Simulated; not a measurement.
# O8Cu2Cr4, PBE +U: a self-consistent calculation at fixed positions

Program: an electronic-structure code (development build), plane waves with its own PAW datasets. The cell matches entry 2310653 of the Crystallography Open Database, at 1.037 times its volume per atom.

## Input

Lengths are in Å, energies in eV and positions fractional. Keys for the starting density, mixing and convergence are left out.

```yaml
crystal:
  lattice:
    - [-3.05638978, 3.05638978, 3.93687293]
    - [3.05638978, -3.05638978, 3.93687293]
    - [3.05638978, 3.05638978, -3.93687293]
  atoms:
    - { symbol: O, position: [0.148, 0.4, 0.308] }
    - { symbol: O, position: [0.6, 0.908, 0.748] }
    - { symbol: O, position: [0.092, 0.84, 0.692] }
    - { symbol: O, position: [0.16, 0.852, 0.252] }
    - { symbol: O, position: [0.602, 0.41, 0.752] }
    - { symbol: O, position: [0.15, 0.398, 0.808] }
    - { symbol: O, position: [0.658, 0.85, 0.248] }
    - { symbol: O, position: [0.59, 0.342, 0.192] }
    - { symbol: Cu, position: [0.0, 0.0, 0.0] }
    - { symbol: Cu, position: [0.75, 0.25, 0.5] }
    - { symbol: Cr, position: [0.375, 0.65, 0.775] }
    - { symbol: Cr, position: [0.35, 0.125, 0.725] }
    - { symbol: Cr, position: [0.875, 0.6, 0.225] }
    - { symbol: Cr, position: [0.4, 0.625, 0.275] }
kpoints:
  mp_grid: { grid: [4, 4, 4], shift: [0.0, 0.0, 0.0] }
magnetization:
  spin_polarized: true
scf:
  occupations: { method: tetrahedron }
hamiltonian:
  pseudopotentials: { kind: paw }
  xc: pbe
  hubbard:
    projectors: all-electron-ortho-atomic
    sites:
      - { species: Cr, l: d, u_eff: 2.43 }
      - { species: Cu, l: d, u_eff: 6.4 }
basis:
  ecutwfc: 420
```

## Result

- Free energy: -31294.0981 eV per cell, -2235.2927 eV per atom (its zero depends on the PAW datasets)
- Valence electrons: 142
- k-points at the start of the run: 36 (the crystal's symmetry wasn't imposed)
- Spin: collinear
- Total spin moment of the cell: about 0.0 μB

Electrons near each atom are the smooth valence density's integral over a sphere (radii in Å: O 0.95, Cu 1.40, Cr 1.40). The spheres may overlap, only waves up to 11 Å⁻¹ are summed, and the values aren't ionic charges. The spin moments are the program's own, from other spheres that don't overlap.

| Atom | Electrons | Spin moment, μB |
|---|---|---|
| O 1 | 5.72 | 0.07 |
| O 2 | 5.72 | 0.02 |
| O 3 | 5.72 | 0.07 |
| O 4 | 5.72 | 0.02 |
| O 5 | 5.72 | -0.02 |
| O 6 | 5.72 | -0.07 |
| O 7 | 5.72 | -0.02 |
| O 8 | 5.72 | -0.07 |
| Cu 9 | 18.87 | 0.65 |
| Cu 10 | 18.87 | -0.65 |
| Cr 11 | 13.79 | -2.43 |
| Cr 12 | 13.79 | 2.43 |
| Cr 13 | 13.79 | -2.43 |
| Cr 14 | 13.79 | 2.43 |

Long-wave Fourier components of the smooth valence density, as its integral over the cell times exp(-iG·r), in electrons:

| h k l | d, Å | Re | Im |
|---|---|---|---|
| 0 1 0 | 4.829 | -1.77 | 1.78 |
| 0 1 -1 | 4.829 | -1.78 | -1.77 |
| 1 0 0 | 4.829 | -1.78 | -1.77 |
| 1 0 -1 | 4.829 | -1.77 | 1.78 |
| 1 -1 1 | 3.056 | 28.4 | 0.00 |
| 1 -1 -1 | 3.056 | 28.4 | 0.00 |
| 2 0 -1 | 2.911 | 28.0 | -0.41 |
| 0 2 -1 | 2.911 | 28.0 | -0.41 |
| 1 1 0 | 2.911 | 28.0 | 0.41 |
| 1 1 -2 | 2.911 | 28.0 | 0.41 |
| 2 -1 0 | 2.583 | 20.0 | -25.6 |
| 2 -1 -1 | 2.583 | 25.6 | 20.0 |
| 0 1 1 | 2.583 | 20.0 | 25.6 |
| 0 1 -2 | 2.583 | 25.6 | -20.0 |

This state isn't known to be the ground state.
